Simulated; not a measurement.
# Zn12S11C, r2SCAN: a self-consistent calculation at fixed positions

Program: an electronic-structure code (development build), plane waves with its own PAW datasets. The cell is a crystal's, with a point defect. It was generated, and needn't be a real material.

## Input

Lengths are in Å, energies in eV and positions fractional. Keys for the starting density, mixing and convergence are left out.

```yaml
crystal:
  lattice:
    - [0.0, 5.46529957, 5.46529957]
    - [5.46529957, 0.0, 5.46529957]
    - [8.19794936, 8.19794936, 0.0]
  atoms:
    - { symbol: Zn, position: [0.0, 0.0, 0.0] }
    - { symbol: Zn, position: [0.0, 0.0, 0.333333333] }
    - { symbol: Zn, position: [0.0, 0.0, 0.666666667] }
    - { symbol: Zn, position: [0.0, 0.5, 0.0] }
    - { symbol: Zn, position: [0.0, 0.5, 0.333333333] }
    - { symbol: Zn, position: [0.0, 0.5, 0.666666667] }
    - { symbol: Zn, position: [0.5, 0.0, 0.0] }
    - { symbol: Zn, position: [0.5, 0.0, 0.333333333] }
    - { symbol: Zn, position: [0.5, 0.0, 0.666666667] }
    - { symbol: Zn, position: [0.5, 0.5, 0.0] }
    - { symbol: Zn, position: [0.5, 0.5, 0.333333333] }
    - { symbol: Zn, position: [0.5, 0.5, 0.666666667] }
    - { symbol: S, position: [0.125, 0.125, 0.083333333] }
    - { symbol: S, position: [0.125, 0.125, 0.416666667] }
    - { symbol: S, position: [0.125, 0.125, 0.75] }
    - { symbol: S, position: [0.125, 0.625, 0.083333333] }
    - { symbol: S, position: [0.125, 0.625, 0.416666667] }
    - { symbol: S, position: [0.125, 0.625, 0.75] }
    - { symbol: S, position: [0.625, 0.125, 0.083333333] }
    - { symbol: S, position: [0.625, 0.125, 0.416666667] }
    - { symbol: S, position: [0.625, 0.125, 0.75] }
    - { symbol: S, position: [0.625, 0.625, 0.083333333] }
    - { symbol: S, position: [0.625, 0.625, 0.416666667] }
    - { symbol: C, position: [0.625, 0.625, 0.75], spin: 1.0 }
kpoints:
  mp_grid: { grid: [3, 3, 2], shift: [0.0, 0.0, 0.0] }
magnetization:
  spin_polarized: true
scf:
  occupations: { method: fermi_dirac, width: 0.0871 }
hamiltonian:
  pseudopotentials: { kind: paw }
  xc: r2scan
basis:
  ecutwfc: 500
total_charge: -1
```

## Result

- Free energy: -50133.5217 eV per cell, -2088.8967 eV per atom (its zero depends on the PAW datasets)
- Energy extrapolated to zero smearing: -50133.5015 eV per cell
- Valence electrons: 215
- k-points at the start of the run: 8
- Spin: collinear

Electrons near each atom are the smooth valence density's integral over a sphere (radii in Å: Zn 1.40, S 1.32, C 1.06). The spheres may overlap, only waves up to 11 Å⁻¹ are summed, and the values aren't ionic charges. The spin moments are the program's own, from other spheres that don't overlap.

| Atom | Electrons | Spin moment, μB |
|---|---|---|
| Zn 1 | 11.40 | 0.00 |
| Zn 2 | 11.40 | 0.00 |
| Zn 3 | 11.40 | 0.00 |
| Zn 4 | 11.40 | 0.00 |
| Zn 5 | 11.41 | 0.00 |
| Zn 6 | 11.33 | 0.01 |
| Zn 7 | 11.40 | 0.00 |
| Zn 8 | 11.41 | 0.00 |
| Zn 9 | 11.33 | 0.01 |
| Zn 10 | 11.35 | 0.00 |
| Zn 11 | 11.42 | 0.00 |
| Zn 12 | 11.33 | 0.02 |
| S 13 | 5.46 | 0.00 |
| S 14 | 5.46 | 0.00 |
| S 15 | 5.45 | 0.03 |
| S 16 | 5.46 | 0.00 |
| S 17 | 5.46 | 0.00 |
| S 18 | 5.45 | 0.03 |
| S 19 | 5.46 | 0.00 |
| S 20 | 5.46 | 0.00 |
| S 21 | 5.45 | 0.03 |
| S 22 | 5.46 | 0.00 |
| S 23 | 5.46 | 0.00 |
| C 24 | 3.30 | 0.60 |

Long-wave Fourier components of the smooth valence density, as its integral over the cell times exp(-iG·r), in electrons:

| h k l | d, Å | Re | Im |
|---|---|---|---|
| 0 0 1 | 9.466 | 0.01 | -1.55 |
| 1 1 1 | 6.694 | -1.26 | 0.00 |
| 1 0 1 | 6.311 | 0.88 | 0.89 |
| 0 1 1 | 6.311 | 0.88 | 0.89 |
| 1 0 0 | 6.311 | 0.81 | -0.83 |
| 0 1 0 | 6.311 | 0.81 | -0.83 |
| 1 1 2 | 5.465 | 0.03 | -1.05 |
| 1 1 0 | 5.465 | 0.01 | 1.09 |
| 0 0 2 | 4.733 | 0.88 | -0.02 |
| 1 0 2 | 4.592 | -0.64 | 0.62 |
| 0 1 2 | 4.592 | -0.64 | 0.62 |
| 0 1 -1 | 4.592 | -0.68 | -0.64 |
| 1 0 -1 | 4.592 | -0.68 | -0.64 |
| 1 1 3 | 3.865 | 0.75 | 0.01 |

This state isn't known to be the ground state.
